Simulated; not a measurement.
# CeCu2Si2, r2SCANh: a self-consistent calculation at fixed positions

Program: an electronic-structure code (development build), plane waves with its own PAW datasets. The cell is strained, with displaced atoms. It was generated, and needn't be a real material.

## Input

Lengths are in Å, energies in eV and positions fractional. Keys for the starting density, mixing and convergence are left out.

```yaml
crystal:
  lattice:
    - [0.006221, 4.12645, -0.000523]
    - [4.16063, 0.006221, -0.002583]
    - [2.086553, 2.066969, -4.95174]
  atoms:
    - { symbol: Ce, position: [0.967091, 0.981523, 0.975147] }
    - { symbol: Cu, position: [0.801126, 0.269853, 0.457186] }
    - { symbol: Cu, position: [0.280001, 0.718838, 0.493676] }
    - { symbol: Si, position: [0.393238, 0.416706, 0.272267] }
    - { symbol: Si, position: [0.623173, 0.656497, 0.732135] }
kpoints:
  mp_grid: { grid: [3, 3, 2], shift: [0, 0, 0] }
magnetization:
  spin_polarized: false
scf:
  occupations: { method: fermi_dirac }
hamiltonian:
  pseudopotentials: { kind: paw }
  xc: r2scanh
basis:
  ecutwfc: 500
```

## Result

The hybrid ran on the mesh above. Its free energy and density were then corrected to a 5×5×4 mesh, by adding the change that an r2SCAN run showed between the two meshes.

- Free energy: -21129.2984 eV per cell, -4225.8597 eV per atom (its zero depends on the PAW datasets)
- Valence electrons: 58
- k-points at the start of the run: 10
- Spin: not polarised

Electrons near each atom are the smooth valence density's integral over a sphere (radii in Å: Ce 1.40, Cu 1.40, Si 1.40). The spheres may overlap, only waves up to 11 Å⁻¹ are summed, and the values aren't ionic charges.

| Atom | Electrons |
|---|---|
| Ce 1 | 9.27 |
| Cu 2 | 18.95 |
| Cu 3 | 19.06 |
| Si 4 | 3.85 |
| Si 5 | 3.49 |

Long-wave Fourier components of the smooth valence density, as its integral over the cell times exp(-iG·r), in electrons:

| h k l | d, Å | Re | Im |
|---|---|---|---|
| 0 0 1 | 4.950 | -26.1 | -3.95 |
| 0 1 1 | 3.837 | 5.44 | 2.60 |
| 0 1 0 | 3.834 | -1.48 | 1.23 |
| 1 0 1 | 3.809 | 5.36 | 2.29 |
| 1 0 0 | 3.808 | 5.45 | 0.95 |
| 1 1 1 | 2.934 | -23.2 | 3.24 |
| 1 -1 0 | 2.925 | -21.4 | 9.07 |
| 0 1 2 | 2.587 | 5.81 | 1.69 |
| 0 1 -1 | 2.584 | 11.5 | -1.22 |
| 1 0 2 | 2.578 | -0.44 | 1.30 |
| 1 0 -1 | 2.577 | -0.29 | 2.08 |
| 1 1 2 | 2.525 | 28.7 | 4.36 |
| 1 1 0 | 2.523 | 28.4 | -4.74 |
| 1 -1 -1 | 2.519 | 27.0 | -11.8 |

This state isn't known to be the ground state.
